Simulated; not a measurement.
# Ba4Sn4Zn2, r2SCAN with spin-orbit coupling: a self-consistent calculation at fixed positions

Program: an electronic-structure code (development build), plane waves with its own PAW datasets. The cell is a known structure type with other elements put in, at an estimated volume. It was generated, and needn't be a real material.

## Input

Lengths are in Å, energies in eV and positions fractional. Keys for the starting density, mixing and convergence are left out.

```yaml
crystal:
  lattice:
    - [0.0, 0.0, 6.648923]
    - [6.810038, -3.495742, 3.324462]
    - [6.810038, 3.495742, -3.324462]
  atoms:
    - { symbol: Ba, position: [0.30525, 0.05533, 0.66583] }
    - { symbol: Ba, position: [0.69475, 0.94467, 0.33417] }
    - { symbol: Ba, position: [0.19475, 0.66583, 0.05533] }
    - { symbol: Ba, position: [0.80525, 0.33417, 0.94467] }
    - { symbol: Sn, position: [0.2974, 0.81087, 0.40567] }
    - { symbol: Sn, position: [0.7026, 0.18913, 0.59433] }
    - { symbol: Sn, position: [0.2026, 0.40567, 0.81087] }
    - { symbol: Sn, position: [0.7974, 0.59433, 0.18913] }
    - { symbol: Zn, position: [0.25, 0.5, 0.5] }
    - { symbol: Zn, position: [0.75, 0.5, 0.5] }
kpoints:
  mp_grid: { grid: [4, 3, 3], shift: [0.5, 0.0, 0.0] }
magnetization:
  noncollinear: true
  spin_orbit: true
scf:
  occupations: { method: cold, width: 0.1062 }
hamiltonian:
  pseudopotentials: { kind: paw_fr }
  xc: r2scan
basis:
  ecutwfc: 500
```

## Result

- Free energy: -54569.6981 eV per cell, -5456.9698 eV per atom (its zero depends on the PAW datasets)
- Energy extrapolated to zero smearing: -54569.7006 eV per cell
- Valence electrons: 120
- k-points at the start of the run: 12
- Spin: spinor wavefunctions, with every site's spin moment under 0.01 μB

Electrons near each atom are the smooth valence density's integral over a sphere (radii in Å: Ba 1.40, Sn 1.40, Zn 1.40). The spheres may overlap, only waves up to 11 Å⁻¹ are summed, and the values aren't ionic charges.

| Atom | Electrons |
|---|---|
| Ba 1 | 7.41 |
| Ba 2 | 7.41 |
| Ba 3 | 7.41 |
| Ba 4 | 7.41 |
| Sn 5 | 12.43 |
| Sn 6 | 12.43 |
| Sn 7 | 12.43 |
| Sn 8 | 12.43 |
| Zn 9 | 11.49 |
| Zn 10 | 11.49 |

Long-wave Fourier components of the smooth valence density, as its integral over the cell times exp(-iG·r), in electrons:

| h k l | d, Å | Re | Im |
|---|---|---|---|
| 0 1 1 | 6.810 | 27.0 | 0.00 |
| 0 0 1 | 6.220 | -26.5 | 0.00 |
| 0 1 0 | 6.220 | -26.5 | 0.00 |
| 1 1 1 | 3.933 | -18.7 | 0.00 |
| 1 2 0 | 3.933 | 18.7 | 0.00 |
| 1 -1 -1 | 3.933 | 18.7 | 0.00 |
| 1 0 -2 | 3.933 | -18.7 | 0.00 |
| 0 1 2 | 3.808 | -19.4 | 0.00 |
| 0 2 1 | 3.808 | -19.4 | 0.00 |
| 0 1 -1 | 3.496 | -26.0 | 0.00 |
| 0 2 2 | 3.405 | -30.8 | 0.00 |
| 2 1 -1 | 3.325 | 34.1 | 0.00 |
| 0 0 2 | 3.110 | 13.3 | 0.00 |
| 0 2 0 | 3.110 | 13.3 | 0.00 |

This state isn't known to be the ground state.
